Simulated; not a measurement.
# IPdCa3, r2SCAN: a self-consistent calculation at fixed positions

Program: an electronic-structure code (development build), plane waves with its own PAW datasets. The cell is a known structure type with other elements put in, at an estimated volume. It was generated, and needn't be a real material.

## Input

Lengths are in Å, energies in eV and positions fractional. Keys for the starting density, mixing and convergence are left out.

```yaml
crystal:
  lattice:
    - [5.191323, 0.0, 0.0]
    - [0.0, 5.191323, 0.0]
    - [0.0, 0.0, 5.191323]
  atoms:
    - { symbol: I, position: [0.5, 0.5, 0.5] }
    - { symbol: Pd, position: [0.0, 0.0, 0.0] }
    - { symbol: Ca, position: [0.0, 0.5, 0.5] }
    - { symbol: Ca, position: [0.5, 0.0, 0.5] }
    - { symbol: Ca, position: [0.5, 0.5, 0.0] }
kpoints:
  mp_grid: { grid: [4, 4, 4], shift: [0.5, 0.5, 0.5] }
magnetization:
  spin_polarized: false
scf:
  occupations: { method: fermi_dirac, width: 0.0157 }
  lower_state_search: "off"
hamiltonian:
  pseudopotentials: { kind: paw }
  xc: r2scan
basis:
  ecutwfc: 500
```

## Result

- Free energy: -19976.1078 eV per cell, -3995.2216 eV per atom (its zero depends on the PAW datasets)
- Energy extrapolated to zero smearing: -19976.1011 eV per cell
- Valence electrons: 65
- k-points at the start of the run: 4
- Spin: not polarised

Electrons near each atom are the smooth valence density's integral over a sphere (radii in Å: I 1.40, Pd 1.40, Ca 1.40). The spheres may overlap, only waves up to 11 Å⁻¹ are summed, and the values aren't ionic charges.

| Atom | Electrons |
|---|---|
| I 1 | 15.68 |
| Pd 2 | 16.98 |
| Ca 3 | 8.66 |
| Ca 4 | 8.66 |
| Ca 5 | 8.66 |

Long-wave Fourier components of the smooth valence density, as its integral over the cell times exp(-iG·r), in electrons:

| h k l | d, Å | Re | Im |
|---|---|---|---|
| 0 0 1 | 5.191 | -6.04 | 0.00 |
| 0 1 0 | 5.191 | -6.04 | 0.00 |
| 1 0 0 | 5.191 | -6.04 | 0.00 |
| 0 1 1 | 3.671 | 18.6 | 0.00 |
| 0 1 -1 | 3.671 | 18.6 | 0.00 |
| 1 0 1 | 3.671 | 18.6 | 0.00 |
| 1 0 -1 | 3.671 | 18.6 | 0.00 |
| 1 1 0 | 3.671 | 18.6 | 0.00 |
| 1 -1 0 | 3.671 | 18.6 | 0.00 |
| 1 1 1 | 2.997 | 18.1 | 0.00 |
| 1 1 -1 | 2.997 | 18.1 | 0.00 |
| 1 -1 1 | 2.997 | 18.1 | 0.00 |
| 1 -1 -1 | 2.997 | 18.1 | 0.00 |
| 0 0 2 | 2.596 | 33.9 | 0.00 |

This state isn't known to be the ground state.
